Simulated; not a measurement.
# BrI2NLi6, PBE: a self-consistent calculation at fixed positions

Program: an electronic-structure code (development build), plane waves with its own PAW datasets. The cell is strained, with displaced atoms. It was generated, and needn't be a real material.

## Input

Lengths are in Å, energies in eV and positions fractional. Keys for the starting density, mixing and convergence are left out.

```yaml
crystal:
  lattice:
    - [-0.020796, 4.648798, 4.740813]
    - [4.725101, -0.032422, 4.752439]
    - [4.725752, 4.661076, -0.033074]
  atoms:
    - { symbol: Br, position: [0.012691, 0.998697, 0.986937], spin: 0.1 }
    - { symbol: I, position: [0.761872, 0.741165, 0.756465], spin: 0.1 }
    - { symbol: I, position: [0.26591, 0.241372, 0.248648], spin: 0.1 }
    - { symbol: "N", position: [0.493419, 0.501599, 0.509603], spin: 0.1 }
    - { symbol: Li, position: [0.701058, 0.28768, 0.670919], spin: 0.1 }
    - { symbol: Li, position: [0.668811, 0.307567, 0.340345], spin: 0.1 }
    - { symbol: Li, position: [0.303225, 0.675916, 0.320444], spin: 0.1 }
    - { symbol: Li, position: [0.300604, 0.690484, 0.696701], spin: 0.1 }
    - { symbol: Li, position: [0.665516, 0.691142, 0.319917], spin: 0.1 }
    - { symbol: Li, position: [0.315368, 0.322472, 0.680252], spin: 0.1 }
kpoints:
  mp_grid: { grid: [4, 4, 4], shift: [0.0, 0.5, 0.5] }
magnetization:
  spin_polarized: true
scf:
  occupations: { method: fermi_dirac, width: 0.0291 }
hamiltonian:
  pseudopotentials: { kind: paw }
  xc: pbe
basis:
  ecutwfc: 420
total_charge: 1.0
```

## Result

- Free energy: -19432.0115 eV per cell, -1943.2012 eV per atom (its zero depends on the PAW datasets)
- Energy extrapolated to zero smearing: -19431.9999 eV per cell
- Valence electrons: 63
- k-points at the start of the run: 32
- Spin: collinear
- Total spin moment of the cell: about 1.0 μB

Electrons near each atom are the smooth valence density's integral over a sphere (radii in Å: Br 1.40, I 1.40, N 1.02, Li 1.40). The spheres may overlap, only waves up to 11 Å⁻¹ are summed, and the values aren't ionic charges. The spin moments are the program's own, from other spheres that don't overlap.

| Atom | Electrons | Spin moment, μB |
|---|---|---|
| Br 1 | 5.99 | 0.10 |
| I 2 | 14.99 | 0.15 |
| I 3 | 14.99 | 0.15 |
| N 4 | 5.00 | 0.30 |
| Li 5 | 3.25 | 0.00 |
| Li 6 | 3.32 | 0.01 |
| Li 7 | 3.16 | 0.00 |
| Li 8 | 3.13 | 0.00 |
| Li 9 | 3.27 | 0.01 |
| Li 10 | 3.39 | 0.01 |

Long-wave Fourier components of the smooth valence density, as its integral over the cell times exp(-iG·r), in electrons:

| h k l | d, Å | Re | Im |
|---|---|---|---|
| 0 0 1 | 5.471 | -4.90 | 0.93 |
| 0 1 0 | 5.471 | -4.61 | -0.02 |
| 1 0 0 | 5.452 | -5.29 | -0.92 |
| 1 1 1 | 5.420 | -5.60 | -0.05 |
| 1 1 0 | 4.763 | -11.3 | 1.55 |
| 0 1 1 | 4.736 | -11.5 | -0.15 |
| 1 0 1 | 4.671 | -11.3 | 2.85 |
| 1 0 -1 | 3.366 | 28.7 | -2.56 |
| 0 1 -1 | 3.351 | 28.2 | 1.86 |
| 1 2 1 | 3.351 | 28.1 | 1.07 |
| 1 -1 0 | 3.333 | 27.3 | -2.70 |
| 2 1 1 | 3.319 | 27.9 | -3.34 |
| 1 1 2 | 3.318 | 28.4 | -1.42 |
| 1 1 -1 | 2.876 | -1.61 | -1.18 |

This state isn't known to be the ground state.
